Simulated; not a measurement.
# Yb3Sn3Ir3, PBE: a self-consistent calculation at fixed positions

Program: an electronic-structure code (development build), plane waves with its own PAW datasets. The cell is a known structure type with other elements put in, then strained and with its atoms displaced. It was generated, and needn't be a real material.

## Input

Lengths are in Å, energies in eV and positions fractional. Keys for the starting density, mixing and convergence are left out.

```yaml
crystal:
  lattice:
    - [3.804523, 6.57145, 0.00276]
    - [-3.791996, 6.564217, 0.012466]
    - [-0.004723, 0.004278, 3.685887]
  atoms:
    - { symbol: Yb, position: [0.39083, 0.607759, 0.991589] }
    - { symbol: Yb, position: [0.597335, 0.001948, 0.999169] }
    - { symbol: Yb, position: [0.002592, 0.400848, 0.004545] }
    - { symbol: Sn, position: [0.725323, 0.27169, 0.50019] }
    - { symbol: Sn, position: [0.262101, 0.004199, 0.491049] }
    - { symbol: Sn, position: [0.997994, 0.731286, 0.499014] }
    - { symbol: Ir, position: [0.32689, 0.341248, 0.503621] }
    - { symbol: Ir, position: [0.659066, 0.669249, 0.495492] }
    - { symbol: Ir, position: [0.993692, 0.998924, 0.008676] }
kpoints:
  mp_grid: { grid: [3, 3, 5], shift: [0.5, 0.0, 0.5] }
magnetization:
  spin_polarized: false
scf:
  occupations: { method: fermi_dirac }
  lower_state_search: "off"
hamiltonian:
  pseudopotentials: { kind: paw }
  xc: pbe
basis:
  ecutwfc: 420
```

## Result

- Free energy: -95269.2472 eV per cell, -10585.4719 eV per atom (its zero depends on the PAW datasets)
- Energy extrapolated to zero smearing: -95269.0095 eV per cell
- Valence electrons: 165
- k-points at the start of the run: 23
- Spin: not polarised

Electrons near each atom are the smooth valence density's integral over a sphere (radii in Å: Yb 1.40, Sn 1.40, Ir 1.40). The spheres may overlap, only waves up to 11 Å⁻¹ are summed, and the values aren't ionic charges.

| Atom | Electrons |
|---|---|
| Yb 1 | 22.18 |
| Yb 2 | 22.16 |
| Yb 3 | 22.17 |
| Sn 4 | 12.42 |
| Sn 5 | 12.43 |
| Sn 6 | 12.46 |
| Ir 7 | 16.01 |
| Ir 8 | 15.98 |
| Ir 9 | 16.10 |

Long-wave Fourier components of the smooth valence density, as its integral over the cell times exp(-iG·r), in electrons:

| h k l | d, Å | Re | Im |
|---|---|---|---|
| 1 0 0 | 6.582 | -3.61 | -1.68 |
| 0 1 0 | 6.571 | -4.21 | 1.00 |
| 1 1 0 | 6.568 | -3.90 | 1.23 |
| 1 -1 0 | 3.798 | -0.84 | 19.8 |
| 2 1 0 | 3.797 | 0.15 | -16.4 |
| 1 2 0 | 3.790 | 1.29 | 18.4 |
| 0 0 1 | 3.686 | 14.3 | -0.77 |
| 2 0 0 | 3.291 | 18.5 | -1.09 |
| 0 2 0 | 3.285 | 19.0 | -0.23 |
| 2 2 0 | 3.284 | 19.7 | 0.72 |
| 0 1 1 | 3.219 | 4.83 | -0.84 |
| 1 1 1 | 3.217 | 2.28 | 1.59 |
| 1 0 -1 | 3.217 | 4.13 | 1.40 |
| 1 0 1 | 3.214 | 5.15 | -2.24 |

This state isn't known to be the ground state.
